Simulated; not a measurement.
# Cs4Hg4PF11, PBE: a self-consistent calculation at fixed positions

Program: an electronic-structure code (development build), plane waves with its own PAW datasets. The cell is a crystal's, with a point defect. It was generated, and needn't be a real material.

## Input

Lengths are in Å, energies in eV and positions fractional. Keys for the starting density, mixing and convergence are left out.

```yaml
crystal:
  lattice:
    - [4.663951, 4.725617, -4.547835]
    - [-4.672221, 4.717555, 4.531504]
    - [4.721785, -0.0123, 4.593369]
  atoms:
    - { symbol: Cs, position: [0.98181, 0.003493, 0.018362] }
    - { symbol: Cs, position: [0.49044, 0.497678, 0.011604] }
    - { symbol: Cs, position: [0.741546, 0.250228, 0.518566] }
    - { symbol: Cs, position: [0.249064, 0.759029, 0.485864] }
    - { symbol: Hg, position: [0.272442, 0.248626, 0.479911] }
    - { symbol: Hg, position: [0.730429, 0.752808, 0.481811] }
    - { symbol: Hg, position: [0.510603, 0.994889, 0.028613] }
    - { symbol: Hg, position: [0.986054, 0.487867, 0.99432] }
    - { symbol: P, position: [0.380807, 0.143863, 0.719577] }
    - { symbol: F, position: [0.879317, 0.641161, 0.770167] }
    - { symbol: F, position: [0.109513, 0.375985, 0.266075] }
    - { symbol: F, position: [0.586742, 0.86245, 0.2382] }
    - { symbol: F, position: [0.997622, 0.984815, 0.506177] }
    - { symbol: F, position: [0.478949, 0.481401, 0.500554] }
    - { symbol: F, position: [0.740957, 0.255411, 0.988936] }
    - { symbol: F, position: [0.248735, 0.751183, 0.997459] }
    - { symbol: F, position: [0.367458, 0.112516, 0.257884] }
    - { symbol: F, position: [0.851923, 0.613975, 0.23287] }
    - { symbol: F, position: [0.13975, 0.381381, 0.743712] }
    - { symbol: F, position: [0.632876, 0.878357, 0.740745] }
kpoints:
  mp_grid: { grid: [3, 3, 3], shift: [0.5, 0.0, 0.5] }
magnetization:
  spin_polarized: false
scf:
  occupations: { method: fermi_dirac }
  lower_state_search: "off"
hamiltonian:
  pseudopotentials: { kind: paw }
  xc: pbe
basis:
  ecutwfc: 420
```

## Result

- Free energy: -87585.3270 eV per cell, -4379.2664 eV per atom (its zero depends on the PAW datasets)
- Energy extrapolated to zero smearing: -87585.1700 eV per cell
- Valence electrons: 198
- k-points at the start of the run: 14
- Spin: not polarised

Electrons near each atom are the smooth valence density's integral over a sphere (radii in Å: Cs 1.40, Hg 1.40, P 1.39, F 0.96). The spheres may overlap, only waves up to 11 Å⁻¹ are summed, and the values aren't ionic charges.

| Atom | Electrons |
|---|---|
| Cs 1 | 6.69 |
| Cs 2 | 6.70 |
| Cs 3 | 6.70 |
| Cs 4 | 6.70 |
| Hg 5 | 18.84 |
| Hg 6 | 18.33 |
| Hg 7 | 18.59 |
| Hg 8 | 18.35 |
| P 9 | 4.60 |
| F 10 | 6.63 |
| F 11 | 6.63 |
| F 12 | 6.73 |
| F 13 | 6.62 |
| F 14 | 6.68 |
| F 15 | 6.66 |
| F 16 | 6.63 |
| F 17 | 6.71 |
| F 18 | 6.64 |
| F 19 | 6.63 |
| F 20 | 6.64 |

Long-wave Fourier components of the smooth valence density, as its integral over the cell times exp(-iG·r), in electrons:

| h k l | d, Å | Re | Im |
|---|---|---|---|
| 1 0 0 | 7.649 | -4.85 | 3.57 |
| 0 1 0 | 7.639 | -1.41 | 1.31 |
| 0 0 1 | 6.585 | -0.36 | -9.59 |
| 1 -1 0 | 6.509 | -0.49 | 3.25 |
| 0 1 -1 | 5.036 | -1.68 | 7.09 |
| 1 0 1 | 5.023 | 1.36 | 12.9 |
| 1 0 -1 | 4.958 | 8.99 | -1.08 |
| 0 1 1 | 4.941 | -2.81 | -3.58 |
| 1 1 0 | 4.722 | -64.0 | -0.40 |
| 1 -1 1 | 4.695 | -70.2 | 1.23 |
| 1 -1 -1 | 4.566 | -64.0 | 1.73 |
| 2 -1 0 | 3.945 | -2.58 | -6.39 |
| 1 -2 0 | 3.941 | 1.79 | 2.50 |
| 1 1 -1 | 3.844 | 7.17 | -12.3 |

This state isn't known to be the ground state.
